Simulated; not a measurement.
# Dy4C8Ni4, PBE: a self-consistent calculation at fixed positions

Program: an electronic-structure code (development build), plane waves with its own PAW datasets. The cell is strained, with displaced atoms. It was generated, and needn't be a real material.

## Input

Lengths are in Å, energies in eV and positions fractional. Keys for the starting density, mixing and convergence are left out.

```yaml
crystal:
  lattice:
    - [-7.494695, -2.321528, 3.307039]
    - [-0.107665, -6.832105, 3.151691]
    - [-0.083429, 2.227396, 3.039838]
  atoms:
    - { symbol: Dy, position: [0.001817, 0.008593, 0.989872] }
    - { symbol: Dy, position: [0.001946, 0.499056, 0.48212] }
    - { symbol: Dy, position: [0.522219, 0.24339, 0.229303] }
    - { symbol: Dy, position: [0.5115, 0.741138, 0.717812] }
    - { symbol: C, position: [0.240503, 0.45526, 0.919493] }
    - { symbol: C, position: [0.255633, 0.943826, 0.395211] }
    - { symbol: C, position: [0.737414, 0.19539, 0.668875] }
    - { symbol: C, position: [0.768698, 0.691197, 0.143388] }
    - { symbol: C, position: [0.250204, 0.101805, 0.255117] }
    - { symbol: C, position: [0.242175, 0.618623, 0.760072] }
    - { symbol: C, position: [0.761068, 0.343876, 0.475711] }
    - { symbol: C, position: [0.742696, 0.86028, 0.994807] }
    - { symbol: Ni, position: [0.253825, 0.17918, 0.819523] }
    - { symbol: Ni, position: [0.240559, 0.692861, 0.316094] }
    - { symbol: Ni, position: [0.760429, 0.441503, 0.063109] }
    - { symbol: Ni, position: [0.743293, 0.920845, 0.521144] }
kpoints:
  mp_grid: { grid: [3, 3, 5], shift: [0.5, 0.5, 0.5] }
magnetization:
  spin_polarized: false
scf:
  occupations: { method: fermi_dirac }
  lower_state_search: "off"
hamiltonian:
  pseudopotentials: { kind: paw }
  xc: pbe
basis:
  ecutwfc: 420
```

## Result

- Free energy: -67776.5911 eV per cell, -4236.0369 eV per atom (its zero depends on the PAW datasets)
- Energy extrapolated to zero smearing: -67775.0391 eV per cell
- Valence electrons: 184
- k-points at the start of the run: 23
- Spin: not polarised

Electrons near each atom are the smooth valence density's integral over a sphere (radii in Å: Dy 1.40, C 1.06, Ni 1.38). The spheres may overlap, only waves up to 11 Å⁻¹ are summed, and the values aren't ionic charges.

| Atom | Electrons |
|---|---|
| Dy 1 | 17.95 |
| Dy 2 | 17.96 |
| Dy 3 | 17.97 |
| Dy 4 | 17.94 |
| C 5 | 3.95 |
| C 6 | 4.16 |
| C 7 | 3.93 |
| C 8 | 4.18 |
| C 9 | 4.19 |
| C 10 | 4.02 |
| C 11 | 4.00 |
| C 12 | 4.11 |
| Ni 13 | 18.28 |
| Ni 14 | 18.41 |
| Ni 15 | 18.37 |
| Ni 16 | 18.49 |

Long-wave Fourier components of the smooth valence density, as its integral over the cell times exp(-iG·r), in electrons:

| h k l | d, Å | Re | Im |
|---|---|---|---|
| 1 0 0 | 7.390 | 1.72 | 3.37 |
| 1 1 0 | 6.698 | -2.39 | -2.40 |
| 0 1 0 | 6.497 | 0.50 | 1.74 |
| 2 1 0 | 4.170 | 0.01 | -5.14 |
| 1 -1 0 | 4.026 | -2.98 | -1.78 |
| 2 0 0 | 3.695 | -24.3 | -7.23 |
| 1 2 0 | 3.685 | 10.1 | 26.0 |
| 1 0 1 | 3.623 | 6.61 | -3.62 |
| 0 1 -1 | 3.600 | 10.6 | -36.0 |
| 0 0 1 | 3.538 | -0.91 | -5.14 |
| 2 2 0 | 3.349 | 0.80 | 1.78 |
| 1 -1 1 | 3.276 | 1.58 | 0.60 |
| 0 2 0 | 3.249 | -1.57 | -3.28 |
| 1 1 -1 | 3.198 | -2.35 | 0.02 |

This state isn't known to be the ground state.
